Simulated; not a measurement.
# Na2SiBr, a composed functional: a self-consistent calculation at fixed positions

Program: an electronic-structure code (development build), plane waves with its own PAW datasets. The cell is a known structure type with other elements put in, at an estimated volume. It was generated, and needn't be a real material.

## Input

Lengths are in Å, energies in eV and positions fractional. Keys for the starting density, mixing and convergence are left out.

```yaml
crystal:
  lattice:
    - [3.772808, 0.0, 0.0]
    - [-1.886404, 3.267349, 0.0]
    - [0.0, -2.178229, 6.983906]
  atoms:
    - { symbol: Na, position: [0.2277, 0.4554, 0.6831] }
    - { symbol: Na, position: [0.7723, 0.5446, 0.3169] }
    - { symbol: Si, position: [0.5, 0.0, 0.5] }
    - { symbol: Br, position: [0.0, 0.0, 0.0] }
kpoints:
  mp_grid: { grid: [6, 6, 3], shift: [0.0, 0.0, 0.0] }
magnetization:
  spin_polarized: false
scf:
  occupations: { method: cold, width: 0.2935 }
  lower_state_search: "off"
hamiltonian:
  pseudopotentials: { kind: paw }
  xc: { exchange: r2scan, correlation: pbe }
basis:
  ecutwfc: 500
```

## Result

- Free energy: -6407.5605 eV per cell, -1601.8901 eV per atom (its zero depends on the PAW datasets)
- Energy extrapolated to zero smearing: -6407.5463 eV per cell
- Valence electrons: 29
- k-points at the start of the run: 34
- Spin: not polarised

Electrons near each atom are the smooth valence density's integral over a sphere (radii in Å: Na 1.40, Si 1.40, Br 1.40). The spheres may overlap, only waves up to 11 Å⁻¹ are summed, and the values aren't ionic charges.

| Atom | Electrons |
|---|---|
| Na 1 | 8.55 |
| Na 2 | 8.55 |
| Si 3 | 3.05 |
| Br 4 | 6.10 |

Long-wave Fourier components of the smooth valence density, as its integral over the cell times exp(-iG·r), in electrons:

| h k l | d, Å | Re | Im |
|---|---|---|---|
| 0 0 1 | 6.984 | -3.84 | 0.00 |
| 0 0 2 | 3.492 | -3.95 | 0.00 |
| 1 0 0 | 3.228 | 4.00 | 0.00 |
| 1 -1 0 | 3.228 | 4.00 | 0.00 |
| 0 1 -1 | 3.228 | 4.00 | 0.00 |
| 1 0 -1 | 3.119 | -8.77 | 0.00 |
| 1 -1 1 | 3.119 | -8.77 | 0.00 |
| 0 1 0 | 3.119 | -8.76 | 0.00 |
| 0 1 -2 | 2.772 | 14.0 | 0.00 |
| 1 0 1 | 2.772 | 14.0 | 0.00 |
| 1 -1 -1 | 2.772 | 14.0 | 0.00 |
| 1 0 -2 | 2.577 | 9.47 | 0.00 |
| 1 -1 2 | 2.577 | 9.47 | 0.00 |
| 0 1 1 | 2.577 | 9.46 | 0.00 |

This state isn't known to be the ground state.
